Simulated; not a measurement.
# Au4As4Ni4, revPBE: a self-consistent calculation at fixed positions

Program: an electronic-structure code (development build), plane waves with its own PAW datasets. The cell is disordered. It was generated, and needn't be a real material.

## Input

Lengths are in Å, energies in eV and positions fractional. Keys for the starting density, mixing and convergence are left out.

```yaml
crystal:
  lattice:
    - [5.870968, -1.14714, -0.390177]
    - [0.233684, 5.436564, -0.56541]
    - [0.603143, -0.506449, 6.060013]
  atoms:
    - { symbol: Au, position: [0.563249, 0.18577, 0.135218] }
    - { symbol: Au, position: [0.927986, 0.084149, 0.27254] }
    - { symbol: Au, position: [0.649279, 0.506414, 0.738593] }
    - { symbol: Au, position: [0.269091, 0.375765, 0.955718] }
    - { symbol: As, position: [0.897256, 0.523905, 0.0666] }
    - { symbol: As, position: [0.56314, 0.952254, 0.728539] }
    - { symbol: As, position: [0.324385, 0.263144, 0.497244] }
    - { symbol: As, position: [0.185565, 0.732747, 0.772377] }
    - { symbol: Ni, position: [0.242305, 0.825973, 0.176265] }
    - { symbol: Ni, position: [0.569392, 0.663962, 0.283999] }
    - { symbol: Ni, position: [0.936148, 0.700427, 0.466466] }
    - { symbol: Ni, position: [0.942033, 0.188787, 0.698102] }
kpoints:
  mp_grid: { grid: [3, 4, 3], shift: [0.5, 0.5, 0.0] }
magnetization:
  spin_polarized: false
scf:
  occupations: { method: fermi_dirac, width: 0.0371 }
  lower_state_search: "off"
hamiltonian:
  pseudopotentials: { kind: paw }
  xc: revpbe
basis:
  ecutwfc: 420
```

## Result

- Free energy: -95447.4994 eV per cell, -7953.9583 eV per atom (its zero depends on the PAW datasets)
- Energy extrapolated to zero smearing: -95447.4779 eV per cell
- Valence electrons: 208
- k-points at the start of the run: 18
- Spin: not polarised

Electrons near each atom are the smooth valence density's integral over a sphere (radii in Å: Au 1.40, As 1.40, Ni 1.38). The spheres may overlap, only waves up to 11 Å⁻¹ are summed, and the values aren't ionic charges.

| Atom | Electrons |
|---|---|
| Au 1 | 18.18 |
| Au 2 | 17.97 |
| Au 3 | 18.09 |
| Au 4 | 18.15 |
| As 5 | 14.36 |
| As 6 | 14.10 |
| As 7 | 14.00 |
| As 8 | 14.15 |
| Ni 9 | 17.78 |
| Ni 10 | 17.49 |
| Ni 11 | 17.63 |
| Ni 12 | 17.63 |

Long-wave Fourier components of the smooth valence density, as its integral over the cell times exp(-iG·r), in electrons:

| h k l | d, Å | Re | Im |
|---|---|---|---|
| 0 0 1 | 6.009 | 4.66 | -6.01 |
| 1 0 0 | 5.933 | 2.03 | 2.51 |
| 0 1 0 | 5.331 | -9.91 | 1.03 |
| 0 1 -1 | 4.389 | -22.9 | 2.21 |
| 1 0 1 | 4.271 | -10.5 | -11.4 |
| 1 -1 0 | 4.263 | 1.58 | -8.25 |
| 1 0 -1 | 4.174 | -11.3 | -14.6 |
| 1 -1 1 | 3.767 | -36.2 | -4.37 |
| 1 1 0 | 3.723 | 7.37 | -1.34 |
| 0 1 1 | 3.680 | 2.22 | -19.1 |
| 1 1 -1 | 3.330 | 3.62 | 9.31 |
| 1 -1 -1 | 3.244 | -13.7 | 6.42 |
| 1 1 1 | 3.022 | 5.72 | -4.47 |
| 0 0 2 | 3.004 | -35.8 | -18.8 |

This state isn't known to be the ground state.
